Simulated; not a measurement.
# Ca2Sn2O6, r2SCANh: a self-consistent calculation at fixed positions

Program: an electronic-structure code (development build), plane waves with its own PAW datasets. The cell is strained, with displaced atoms. It was generated, and needn't be a real material.

## Input

Lengths are in Å, energies in eV and positions fractional. Keys for the starting density, mixing and convergence are left out.

```yaml
crystal:
  lattice:
    - [2.438985, -1.67518, -4.518221]
    - [-0.013408, 3.027856, -4.584474]
    - [3.631656, 1.781065, 4.607934]
  atoms:
    - { symbol: Ca, position: [0.392482, 0.373941, 0.109202] }
    - { symbol: Ca, position: [0.641162, 0.621469, 0.884425] }
    - { symbol: Sn, position: [0.105943, 0.193763, 0.458255] }
    - { symbol: Sn, position: [0.873285, 0.831924, 0.540108] }
    - { symbol: O, position: [0.550449, 0.974448, 0.716982] }
    - { symbol: O, position: [0.190492, 0.559383, 0.715857] }
    - { symbol: O, position: [0.971193, 0.227052, 0.754609] }
    - { symbol: O, position: [0.474528, 0.015287, 0.299627] }
    - { symbol: O, position: [0.787672, 0.469951, 0.313514] }
    - { symbol: O, position: [0.079321, 0.793491, 0.280442] }
kpoints:
  mp_grid: { grid: [3, 3, 2], shift: [0, 0, 0] }
magnetization:
  spin_polarized: false
scf:
  occupations: { method: fermi_dirac }
hamiltonian:
  pseudopotentials: { kind: paw }
  xc: r2scanh
basis:
  ecutwfc: 500
```

## Result

The hybrid ran on the mesh above. Its free energy and density were then corrected to a 4×4×4 mesh, by adding the change that an r2SCAN run showed between the two meshes.

- Free energy: -19137.1161 eV per cell, -1913.7116 eV per atom (its zero depends on the PAW datasets)
- Valence electrons: 84
- k-points at the start of the run: 10
- Spin: not polarised

Electrons near each atom are the smooth valence density's integral over a sphere (radii in Å: Ca 1.40, Sn 1.40, O 0.95). The spheres may overlap, only waves up to 11 Å⁻¹ are summed, and the values aren't ionic charges.

| Atom | Electrons |
|---|---|
| Ca 1 | 8.68 |
| Ca 2 | 8.69 |
| Sn 3 | 13.10 |
| Sn 4 | 13.01 |
| O 5 | 5.75 |
| O 6 | 5.90 |
| O 7 | 5.79 |
| O 8 | 5.75 |
| O 9 | 6.00 |
| O 10 | 5.78 |

Long-wave Fourier components of the smooth valence density, as the integral over the cell of the density times exp(-iG·r), in electrons:

| h k l | d, Å | Re | Im |
|---|---|---|---|
| 0 0 1 | 5.212 | -16.7 | 0.77 |
| 1 1 -1 | 4.564 | 6.36 | 2.70 |
| 0 1 0 | 4.451 | 1.07 | 0.34 |
| 1 0 0 | 4.419 | 7.79 | 1.51 |
| 0 1 -1 | 4.047 | -10.7 | -0.31 |
| 1 1 0 | 4.045 | -11.0 | -0.63 |
| 1 0 -1 | 3.942 | -14.4 | -2.45 |
| 1 1 -2 | 3.036 | -24.0 | 1.40 |
| 1 0 1 | 2.992 | -21.4 | 0.77 |
| 0 1 1 | 2.968 | -15.8 | -1.09 |
| 1 2 -1 | 2.746 | 14.5 | -1.32 |
| 2 1 -1 | 2.698 | 13.8 | 0.40 |
| 1 -1 0 | 2.651 | 9.67 | 0.95 |
| 0 1 -2 | 2.624 | 1.92 | -0.64 |

This state isn't known to be the ground state.
